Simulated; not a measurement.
# Ta2O5Ag2, PBE: a self-consistent calculation at fixed positions

Program: an electronic-structure code (development build), plane waves with its own PAW datasets. The cell is a crystal's, with a point defect. It was generated, and needn't be a real material.

## Input

Lengths are in Å, energies in eV and positions fractional. Keys for the starting density, mixing and convergence are left out.

```yaml
crystal:
  lattice:
    - [5.625441, 0.037892, 0.036591]
    - [-2.779905, 4.737282, -0.049115]
    - [0.008385, -3.200248, 4.661739]
  atoms:
    - { symbol: Ta, position: [0.999169, 0.015317, 0.981668] }
    - { symbol: Ta, position: [0.493314, 0.026406, 0.524066] }
    - { symbol: O, position: [0.812091, 0.509257, 0.76179] }
    - { symbol: O, position: [0.67505, 0.912071, 0.725601] }
    - { symbol: O, position: [0.720584, 0.941366, 0.210309] }
    - { symbol: O, position: [0.213247, 0.500889, 0.241599] }
    - { symbol: O, position: [0.306076, 0.087348, 0.226407] }
    - { symbol: Ag, position: [0.273266, 0.520149, 0.741617] }
    - { symbol: Ag, position: [0.762858, 0.518728, 0.270815] }
kpoints:
  mp_grid: { grid: [4, 5, 4], shift: [0.5, 0.0, 0.0] }
magnetization:
  spin_polarized: false
scf:
  occupations: { method: fermi_dirac }
  lower_state_search: "off"
hamiltonian:
  pseudopotentials: { kind: paw }
  xc: pbe
basis:
  ecutwfc: 420
```

## Result

- Free energy: -37884.1604 eV per cell, -4209.3512 eV per atom (its zero depends on the PAW datasets)
- Energy extrapolated to zero smearing: -37884.1403 eV per cell
- Valence electrons: 94
- k-points at the start of the run: 40
- Spin: not polarised

Electrons near each atom are the smooth valence density's integral over a sphere (radii in Å: Ta 1.40, O 0.95, Ag 1.40). The spheres may overlap, only waves up to 11 Å⁻¹ are summed, and the values aren't ionic charges.

| Atom | Electrons |
|---|---|
| Ta 1 | 11.71 |
| Ta 2 | 11.20 |
| O 3 | 5.75 |
| O 4 | 5.75 |
| O 5 | 5.64 |
| O 6 | 5.75 |
| O 7 | 5.68 |
| Ag 8 | 17.88 |
| Ag 9 | 17.84 |

Long-wave Fourier components of the smooth valence density, as its integral over the cell times exp(-iG·r), in electrons:

| h k l | d, Å | Re | Im |
|---|---|---|---|
| 0 0 1 | 4.641 | -0.88 | -2.65 |
| 1 0 0 | 4.604 | -2.94 | 4.44 |
| 1 -1 0 | 4.524 | 0.62 | 4.48 |
| 0 1 -1 | 4.518 | 7.18 | 2.46 |
| 1 -1 1 | 3.992 | -8.41 | 0.91 |
| 1 0 -1 | 3.982 | 0.94 | 1.68 |
| 0 1 0 | 3.903 | -9.71 | 3.57 |
| 1 0 1 | 2.838 | 24.1 | -2.76 |
| 0 1 -2 | 2.826 | 32.6 | 0.64 |
| 2 -1 0 | 2.812 | 30.1 | -2.42 |
| 1 -1 -1 | 2.797 | 31.3 | 4.44 |
| 1 1 -1 | 2.778 | 27.4 | -6.55 |
| 1 -2 1 | 2.746 | 24.3 | 2.87 |
| 1 -1 2 | 2.429 | 6.17 | -2.33 |

This state isn't known to be the ground state.
